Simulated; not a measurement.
# WYb, a composed functional +U: a self-consistent calculation at fixed positions

Program: an electronic-structure code (development build), plane waves with its own PAW datasets. The cell is a known structure type with other elements put in, at an estimated volume. It was generated, and needn't be a real material.

## Input

Lengths are in Å, energies in eV and positions fractional. Keys for the starting density, mixing and convergence are left out.

```yaml
crystal:
  lattice:
    - [3.50014178, 0.0, 0.0]
    - [-1.75007139, 3.03121799, 0.0]
    - [0.0, 0.0, 3.41680202]
  atoms:
    - { symbol: W, position: [0.0, 0.0, 0.0] }
    - { symbol: Yb, position: [0.66667, 0.33333, 0.5] }
kpoints:
  mp_grid: { grid: [6, 6, 5], shift: [0.0, 0.0, 0.0] }
magnetization:
  spin_polarized: false
scf:
  occupations: { method: fermi_dirac }
hamiltonian:
  pseudopotentials: { kind: paw }
  xc: { exchange: { rpbe: 0.41, pbe: 0.59 }, correlation: pbesol }
  hubbard:
    projectors: all-electron-ortho-atomic
    sites: [{ species: Yb, l: f, u_eff: 2.36 }]
basis:
  ecutwfc: 420
```

## Result

- Free energy: -24213.8529 eV per cell, -12106.9265 eV per atom (its zero depends on the PAW datasets)
- Energy extrapolated to zero smearing: -24213.8163 eV per cell
- Valence electrons: 38
- k-points at the start of the run: 21
- Spin: not polarised

Electrons near each atom are the smooth valence density's integral over a sphere (radii in Å: W 1.40, Yb 1.40). The spheres may overlap, only waves up to 11 Å⁻¹ are summed, and the values aren't ionic charges.

| Atom | Electrons |
|---|---|
| W 1 | 12.65 |
| Yb 2 | 22.88 |

Eigenvalues of the Hubbard occupation matrices (for one spin):

- Yb 2 4f: 0.95 0.95 0.97 0.97 0.97 0.97 0.99

Long-wave Fourier components of the smooth valence density, as its integral over the cell times exp(-iG·r), in electrons:

| h k l | d, Å | Re | Im |
|---|---|---|---|
| 0 0 1 | 3.417 | -9.30 | 0.00 |
| 0 1 0 | 3.031 | -0.85 | -14.4 |
| 1 0 0 | 3.031 | -0.85 | 14.4 |
| 1 -1 0 | 3.031 | -0.85 | -14.4 |
| 0 1 1 | 2.268 | 11.6 | 11.6 |
| 0 1 -1 | 2.268 | 11.6 | 11.6 |
| 1 0 1 | 2.268 | 11.6 | -11.6 |
| 1 0 -1 | 2.268 | 11.6 | -11.6 |
| 1 -1 1 | 2.268 | 11.6 | 11.6 |
| 1 -1 -1 | 2.268 | 11.6 | 11.6 |
| 2 -1 0 | 1.750 | 13.0 | 0.00 |
| 1 1 0 | 1.750 | 13.0 | 0.00 |
| 1 -2 0 | 1.750 | 13.0 | 0.00 |
| 0 0 2 | 1.708 | 12.3 | 0.00 |

This state isn't known to be the ground state.
